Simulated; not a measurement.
# InHg, r2SCAN: a self-consistent calculation at fixed positions

Program: an electronic-structure code (development build), plane waves with its own PAW datasets. The cell is a crystal's, with a point defect. It was generated, and needn't be a real material.

## Input

Lengths are in Å, energies in eV and positions fractional. Keys for the starting density, mixing and convergence are left out.

```yaml
crystal:
  lattice:
    - [1.699363, 3.13548, -0.045882]
    - [-1.859063, 3.227683, -0.069089]
    - [0.081502, -2.201912, 4.401926]
  atoms:
    - { symbol: In, position: [0.903415, 0.013329, 0.004941] }
    - { symbol: Hg, position: [0.430188, 0.626654, 0.545901] }
kpoints:
  mp_grid: { grid: [6, 6, 4], shift: [0.5, 0.0, 0.0] }
magnetization:
  spin_polarized: false
scf:
  occupations: { method: fermi_dirac }
  lower_state_search: "off"
hamiltonian:
  pseudopotentials: { kind: paw }
  xc: r2scan
basis:
  ecutwfc: 500
```

## Result

- Free energy: -19439.4438 eV per cell, -9719.7219 eV per atom (its zero depends on the PAW datasets)
- Energy extrapolated to zero smearing: -19439.4289 eV per cell
- Valence electrons: 33
- k-points at the start of the run: 72
- Spin: not polarised

Electrons near each atom are the smooth valence density's integral over a sphere (radii in Å: In 1.40, Hg 1.40). The spheres may overlap, only waves up to 11 Å⁻¹ are summed, and the values aren't ionic charges.

| Atom | Electrons |
|---|---|
| In 1 | 11.45 |
| Hg 2 | 18.67 |

Long-wave Fourier components of the smooth valence density, as the integral over the cell of the density times exp(-iG·r), in electrons:

| h k l | d, Å | Re | Im |
|---|---|---|---|
| 0 0 1 | 4.361 | -5.41 | 4.18 |
| 1 1 -1 | 3.113 | -6.25 | 5.00 |
| 0 1 0 | 3.062 | -1.24 | 8.48 |
| 1 0 0 | 2.954 | -5.07 | -0.99 |
| 0 1 -1 | 2.886 | 17.9 | -6.27 |
| 1 1 0 | 2.818 | 17.2 | -0.61 |
| 1 0 -1 | 2.763 | 14.3 | 11.9 |
| 1 1 -2 | 2.321 | 14.1 | 5.29 |
| 0 1 1 | 2.245 | 9.75 | -8.73 |
| 1 0 1 | 2.218 | 13.5 | 4.30 |
| 0 0 2 | 2.181 | 12.6 | -5.14 |
| 0 1 -2 | 2.047 | -2.92 | 1.59 |
| 1 0 -2 | 1.990 | -0.32 | -3.61 |
| 1 1 1 | 1.985 | -1.95 | 6.83 |

This state isn't known to be the ground state.
